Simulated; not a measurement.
# RbF3V, a composed functional: a self-consistent calculation at fixed positions

Program: an electronic-structure code (development build), plane waves with its own PAW datasets. The cell is strained, with displaced atoms. It was generated, and needn't be a real material.

## Input

Lengths are in Å, energies in eV and positions fractional. Keys for the starting density, mixing and convergence are left out.

```yaml
crystal:
  lattice:
    - [4.158687, 0.007656, 0.013733]
    - [0.007656, 4.209912, -0.00571]
    - [0.013733, -0.00571, 4.10702]
  atoms:
    - { symbol: Rb, position: [0.002819, 0.98714, 0.989047] }
    - { symbol: F, position: [0.50743, 0.504479, 0.002129] }
    - { symbol: F, position: [0.007491, 0.481522, 0.540812] }
    - { symbol: F, position: [0.523843, 0.022526, 0.499058] }
    - { symbol: V, position: [0.497839, 0.496128, 0.517482], spin: 2.0 }
kpoints:
  mp_grid: { grid: [3, 3, 3], shift: [0, 0, 0] }
magnetization:
  spin_polarized: true
scf:
  occupations: { method: fermi_dirac, width: 0.0129 }
hamiltonian:
  pseudopotentials: { kind: paw }
  xc:
    exchange: pbe
    correlation: pbe
    exx: { coeff: 0.482, omega: 0.298 }
basis:
  ecutwfc: 420
```

## Result

The hybrid ran on the mesh above. Its free energy and density were then corrected to a 4×4×5 mesh, by adding the change that a PBE run showed between the two meshes.

- Free energy: -8614.3255 eV per cell, -1722.8651 eV per atom (its zero depends on the PAW datasets)
- Valence electrons: 43
- k-points at the start of the run: 14
- Spin: collinear
- Total spin moment of the cell: about 3.0 μB

Electrons near each atom are the smooth valence density's integral over a sphere (radii in Å: Rb 1.40, F 0.96, V 1.40). The spheres may overlap, only waves up to 11 Å⁻¹ are summed, and the values aren't ionic charges. The spin moments are the program's own, from other spheres that don't overlap.

| Atom | Electrons | Spin moment, μB |
|---|---|---|
| Rb 1 | 7.49 | 0.00 |
| F 2 | 6.82 | 0.03 |
| F 3 | 6.82 | 0.02 |
| F 4 | 6.81 | 0.02 |
| V 5 | 12.29 | 2.24 |

Long-wave Fourier components of the smooth valence density, as its integral over the cell times exp(-iG·r), in electrons:

| h k l | d, Å | Re | Im |
|---|---|---|---|
| 0 1 0 | 4.210 | -10.5 | -1.23 |
| 1 0 0 | 4.159 | -10.4 | 0.70 |
| 0 0 1 | 4.107 | -10.2 | 2.96 |
| 1 1 0 | 2.964 | 7.11 | 1.38 |
| 1 -1 0 | 2.953 | 6.92 | 0.35 |
| 0 1 -1 | 2.944 | 6.44 | 4.08 |
| 0 1 1 | 2.936 | 6.75 | 0.10 |
| 1 0 1 | 2.932 | 6.97 | 0.60 |
| 1 0 -1 | 2.913 | 6.73 | -1.14 |
| 1 1 1 | 2.407 | 9.96 | -1.80 |
| 1 -1 1 | 2.405 | 9.89 | -1.36 |
| 1 1 -1 | 2.400 | 9.85 | -1.24 |
| 1 -1 -1 | 2.390 | 10.2 | -0.83 |
| 0 2 0 | 2.105 | 20.8 | 0.17 |

This state isn't known to be the ground state.
